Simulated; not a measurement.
# Sr4Au4Sb4, r2SCAN: a self-consistent calculation at fixed positions

Program: an electronic-structure code (development build), plane waves with its own PAW datasets. The cell is a known structure type with other elements put in, at an estimated volume. It was generated, and needn't be a real material.

## Input

Lengths are in Å, energies in eV and positions fractional. Keys for the starting density, mixing and convergence are left out.

```yaml
crystal:
  lattice:
    - [8.328253, 0.0, 0.0]
    - [0.0, 4.986743, 0.0]
    - [0.0, 0.0, 8.753902]
  atoms:
    - { symbol: Sr, position: [0.0034, 0.25, 0.2909] }
    - { symbol: Sr, position: [0.4966, 0.75, 0.7909] }
    - { symbol: Sr, position: [0.5034, 0.25, 0.2091] }
    - { symbol: Sr, position: [0.9966, 0.75, 0.7091] }
    - { symbol: Au, position: [0.339, 0.75, 0.4243] }
    - { symbol: Au, position: [0.161, 0.25, 0.9243] }
    - { symbol: Au, position: [0.839, 0.75, 0.0757] }
    - { symbol: Au, position: [0.661, 0.25, 0.5757] }
    - { symbol: Sb, position: [0.2752, 0.25, 0.5927] }
    - { symbol: Sb, position: [0.2248, 0.75, 0.0927] }
    - { symbol: Sb, position: [0.7752, 0.25, 0.9073] }
    - { symbol: Sb, position: [0.7248, 0.75, 0.4073] }
kpoints:
  mp_grid: { grid: [2, 4, 2], shift: [0.0, 0.0, 0.5] }
magnetization:
  spin_polarized: false
scf:
  occupations: { method: fermi_dirac }
  lower_state_search: "off"
hamiltonian:
  pseudopotentials: { kind: paw }
  xc: r2scan
basis:
  ecutwfc: 500
```

## Result

- Free energy: -92881.1308 eV per cell, -7740.0942 eV per atom (its zero depends on the PAW datasets)
- Energy extrapolated to zero smearing: -92881.1087 eV per cell
- Valence electrons: 176
- k-points at the start of the run: 6
- Spin: not polarised

Electrons near each atom are the smooth valence density's integral over a sphere (radii in Å: Sr 1.40, Au 1.40, Sb 1.40). The spheres may overlap, only waves up to 11 Å⁻¹ are summed, and the values aren't ionic charges.

| Atom | Electrons |
|---|---|
| Sr 1 | 7.96 |
| Sr 2 | 7.96 |
| Sr 3 | 7.96 |
| Sr 4 | 7.96 |
| Au 5 | 17.75 |
| Au 6 | 17.75 |
| Au 7 | 17.75 |
| Au 8 | 17.75 |
| Sb 9 | 13.08 |
| Sb 10 | 13.08 |
| Sb 11 | 13.08 |
| Sb 12 | 13.08 |

Long-wave Fourier components of the smooth valence density, as the integral over the cell of the density times exp(-iG·r), in electrons:

| h k l | d, Å | Re | Im |
|---|---|---|---|
| 1 0 1 | 6.034 | 30.5 | 0.00 |
| 1 0 -1 | 6.034 | 30.5 | 0.00 |
| 0 0 2 | 4.377 | 30.4 | 0.00 |
| 0 1 1 | 4.333 | 27.7 | 0.00 |
| 0 1 -1 | 4.333 | -27.7 | 0.00 |
| 2 0 0 | 4.164 | -42.9 | 0.00 |
| 1 0 2 | 3.874 | 0.43 | 0.00 |
| 1 0 -2 | 3.874 | -0.43 | 0.00 |
| 1 1 1 | 3.844 | -7.17 | 0.00 |
| 1 1 -1 | 3.844 | -7.17 | 0.00 |
| 1 -1 1 | 3.844 | 7.17 | 0.00 |
| 1 -1 -1 | 3.844 | 7.17 | 0.00 |
| 2 0 1 | 3.760 | 14.7 | 0.00 |
| 2 0 -1 | 3.760 | -14.7 | 0.00 |

This state isn't known to be the ground state.
